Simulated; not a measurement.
# As4, r2SCAN: a self-consistent calculation at fixed positions

Program: an electronic-structure code (development build), plane waves with its own PAW datasets. The cell is a known structure type with other elements put in, at an estimated volume. It was generated, and needn't be a real material.

## Input

Lengths are in Å, energies in eV and positions fractional. Keys for the starting density, mixing and convergence are left out.

```yaml
crystal:
  lattice:
    - [3.520017, 0.0, 0.0]
    - [1.760008, -5.563206, 0.0]
    - [0.0, 0.0, -4.646894]
  atoms:
    - { symbol: As, position: [0.1034, 0.7932, 0.9194] }
    - { symbol: As, position: [0.3966, 0.2068, 0.4194] }
    - { symbol: As, position: [0.8966, 0.2068, 0.0806] }
    - { symbol: As, position: [0.6034, 0.7932, 0.5806] }
kpoints:
  mp_grid: { grid: [5, 3, 4], shift: [0.0, 0.0, 0.5] }
magnetization:
  spin_polarized: false
scf:
  occupations: { method: methfessel_paxton, width: 0.0978 }
  lower_state_search: "off"
hamiltonian:
  pseudopotentials: { kind: paw }
  xc: r2scan
basis:
  ecutwfc: 500
```

## Result

- Free energy: -19458.0396 eV per cell, -4864.5099 eV per atom (its zero depends on the PAW datasets)
- Energy extrapolated to zero smearing: -19458.0396 eV per cell
- Valence electrons: 60
- k-points at the start of the run: 16
- Spin: not polarised

Electrons near each atom are the smooth valence density's integral over a sphere (radii in Å: As 1.40). The spheres may overlap, only waves up to 11 Å⁻¹ are summed, and the values aren't ionic charges.

| Atom | Electrons |
|---|---|
| As 1 | 14.23 |
| As 2 | 14.23 |
| As 3 | 14.23 |
| As 4 | 14.23 |

Long-wave Fourier components of the smooth valence density, as its integral over the cell times exp(-iG·r), in electrons:

| h k l | d, Å | Re | Im |
|---|---|---|---|
| 0 1 0 | 5.563 | 13.9 | 0.00 |
| 0 1 1 | 3.566 | -20.6 | 0.00 |
| 0 1 -1 | 3.566 | 20.6 | 0.00 |
| 0 2 0 | 2.782 | -32.6 | 0.00 |
| 1 0 1 | 2.721 | 26.2 | 0.00 |
| 1 0 -1 | 2.721 | 26.2 | 0.00 |
| 1 1 1 | 2.721 | 26.2 | 0.00 |
| 1 1 -1 | 2.721 | 26.2 | 0.00 |
| 0 2 1 | 2.387 | -8.64 | 0.00 |
| 0 2 -1 | 2.387 | 8.64 | 0.00 |
| 0 0 2 | 2.323 | 17.5 | 0.00 |
| 1 2 1 | 2.238 | -10.4 | 0.00 |
| 1 2 -1 | 2.238 | -10.4 | 0.00 |
| 1 -1 1 | 2.238 | -10.4 | 0.00 |

This state isn't known to be the ground state.
